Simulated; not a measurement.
# RhMn, a composed functional: a self-consistent calculation at fixed positions

Program: an electronic-structure code (development build), plane waves with its own PAW datasets. The cell is a known structure type with other elements put in, at an estimated volume. It was generated, and needn't be a real material.

## Input

Lengths are in Å, energies in eV and positions fractional. Keys for the starting density, mixing and convergence are left out.

```yaml
crystal:
  lattice:
    - [2.958855, 0.0, 0.0]
    - [0.0, 2.958855, 0.0]
    - [0.0, 0.0, 2.958855]
  atoms:
    - { symbol: Rh, position: [0.5, 0.5, 0.5] }
    - { symbol: Mn, position: [0.0, 0.0, 0.0] }
kpoints:
  mp_grid: { grid: [6, 6, 6], shift: [0.5, 0.5, 0.5] }
magnetization:
  spin_polarized: false
scf:
  occupations: { method: gaussian, width: 0.0442 }
  lower_state_search: "off"
hamiltonian:
  pseudopotentials: { kind: paw }
  xc:
    exchange: { pbe: { weight: 1.0, kappa: 0.983, mu: 0.1693 } }
    correlation: pbe
basis:
  ecutwfc: 420
```

## Result

- Free energy: -10248.7388 eV per cell, -5124.3694 eV per atom (its zero depends on the PAW datasets)
- Energy extrapolated to zero smearing: -10248.7347 eV per cell
- Valence electrons: 32
- k-points at the start of the run: 10
- Spin: not polarised

Electrons near each atom are the smooth valence density's integral over a sphere (radii in Å: Rh 1.40, Mn 1.40). The spheres may overlap, only waves up to 11 Å⁻¹ are summed, and the values aren't ionic charges.

| Atom | Electrons |
|---|---|
| Rh 1 | 16.48 |
| Mn 2 | 14.83 |

Long-wave Fourier components of the smooth valence density, as its integral over the cell times exp(-iG·r), in electrons:

| h k l | d, Å | Re | Im |
|---|---|---|---|
| 0 0 1 | 2.959 | -0.25 | 0.00 |
| 0 1 0 | 2.959 | -0.25 | 0.00 |
| 1 0 0 | 2.959 | -0.25 | 0.00 |
| 0 1 1 | 2.092 | 14.8 | 0.00 |
| 0 1 -1 | 2.092 | 14.8 | 0.00 |
| 1 0 1 | 2.092 | 14.8 | 0.00 |
| 1 0 -1 | 2.092 | 14.8 | 0.00 |
| 1 1 0 | 2.092 | 14.8 | 0.00 |
| 1 -1 0 | 2.092 | 14.8 | 0.00 |
| 1 1 1 | 1.708 | 1.20 | 0.00 |
| 1 1 -1 | 1.708 | 1.20 | 0.00 |
| 1 -1 1 | 1.708 | 1.20 | 0.00 |
| 1 -1 -1 | 1.708 | 1.20 | 0.00 |
| 0 0 2 | 1.479 | 8.69 | 0.00 |

This state isn't known to be the ground state.
